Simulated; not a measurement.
# Ti4Ge4Nd4, PBE: a self-consistent calculation at fixed positions

Program: an electronic-structure code (development build), plane waves with its own PAW datasets. The cell is strained, with displaced atoms. It was generated, and needn't be a real material.

## Input

Lengths are in Å, energies in eV and positions fractional. Keys for the starting density, mixing and convergence are left out.

```yaml
crystal:
  lattice:
    - [8.122024, -0.073793, -0.013712]
    - [-0.036897, 4.066356, 0.010558]
    - [4.04794, -0.016766, 7.764622]
  atoms:
    - { symbol: Ti, position: [0.362854, 0.259189, 0.009221] }
    - { symbol: Ti, position: [0.876981, 0.272013, 0.011506] }
    - { symbol: Ti, position: [0.11933, 0.737565, 0.003812] }
    - { symbol: Ti, position: [0.62083, 0.767334, 0.990698] }
    - { symbol: Ge, position: [0.999891, 0.248854, 0.226689] }
    - { symbol: Ge, position: [0.504894, 0.238018, 0.231419] }
    - { symbol: Ge, position: [0.474143, 0.742627, 0.784689] }
    - { symbol: Ge, position: [0.99683, 0.75105, 0.767418] }
    - { symbol: Nd, position: [0.29153, 0.240184, 0.661023] }
    - { symbol: Nd, position: [0.779125, 0.248761, 0.652912] }
    - { symbol: Nd, position: [0.205039, 0.771556, 0.354117] }
    - { symbol: Nd, position: [0.685775, 0.748398, 0.3586] }
kpoints:
  mp_grid: { grid: [3, 5, 3], shift: [0.0, 0.5, 0.0] }
magnetization:
  spin_polarized: false
scf:
  occupations: { method: fermi_dirac }
  lower_state_search: "off"
hamiltonian:
  pseudopotentials: { kind: paw }
  xc: pbe
basis:
  ecutwfc: 420
```

## Result

- Free energy: -56503.4278 eV per cell, -4708.6190 eV per atom (its zero depends on the PAW datasets)
- Energy extrapolated to zero smearing: -56502.2139 eV per cell
- Valence electrons: 160
- k-points at the start of the run: 23
- Spin: not polarised

Electrons near each atom are the smooth valence density's integral over a sphere (radii in Å: Ti 1.40, Ge 1.40, Nd 1.40). The spheres may overlap, only waves up to 11 Å⁻¹ are summed, and the values aren't ionic charges.

| Atom | Electrons |
|---|---|
| Ti 1 | 10.97 |
| Ti 2 | 10.94 |
| Ti 3 | 11.02 |
| Ti 4 | 10.89 |
| Ge 5 | 13.21 |
| Ge 6 | 13.18 |
| Ge 7 | 13.26 |
| Ge 8 | 13.14 |
| Nd 9 | 11.60 |
| Nd 10 | 11.57 |
| Nd 11 | 11.58 |
| Nd 12 | 11.57 |

Long-wave Fourier components of the smooth valence density, as its integral over the cell times exp(-iG·r), in electrons:

| h k l | d, Å | Re | Im |
|---|---|---|---|
| 0 0 1 | 7.771 | 23.0 | -0.01 |
| 1 0 0 | 7.207 | -1.34 | -2.32 |
| 1 0 1 | 7.188 | 2.39 | -1.74 |
| 1 0 -1 | 4.374 | -0.34 | -1.13 |
| 1 0 2 | 4.361 | 1.12 | -2.95 |
| 0 1 0 | 4.066 | 0.75 | -0.03 |
| 2 0 1 | 4.061 | 5.54 | 0.20 |
| 0 0 2 | 3.886 | -18.6 | 0.57 |
| 0 1 1 | 3.610 | -20.0 | -1.81 |
| 2 0 0 | 3.604 | 15.4 | -0.10 |
| 0 1 -1 | 3.595 | 15.4 | 1.11 |
| 2 0 2 | 3.594 | -14.6 | -0.97 |
| 1 -1 0 | 3.570 | -3.29 | -0.16 |
| 1 -1 1 | 3.560 | -0.61 | 3.72 |

This state isn't known to be the ground state.
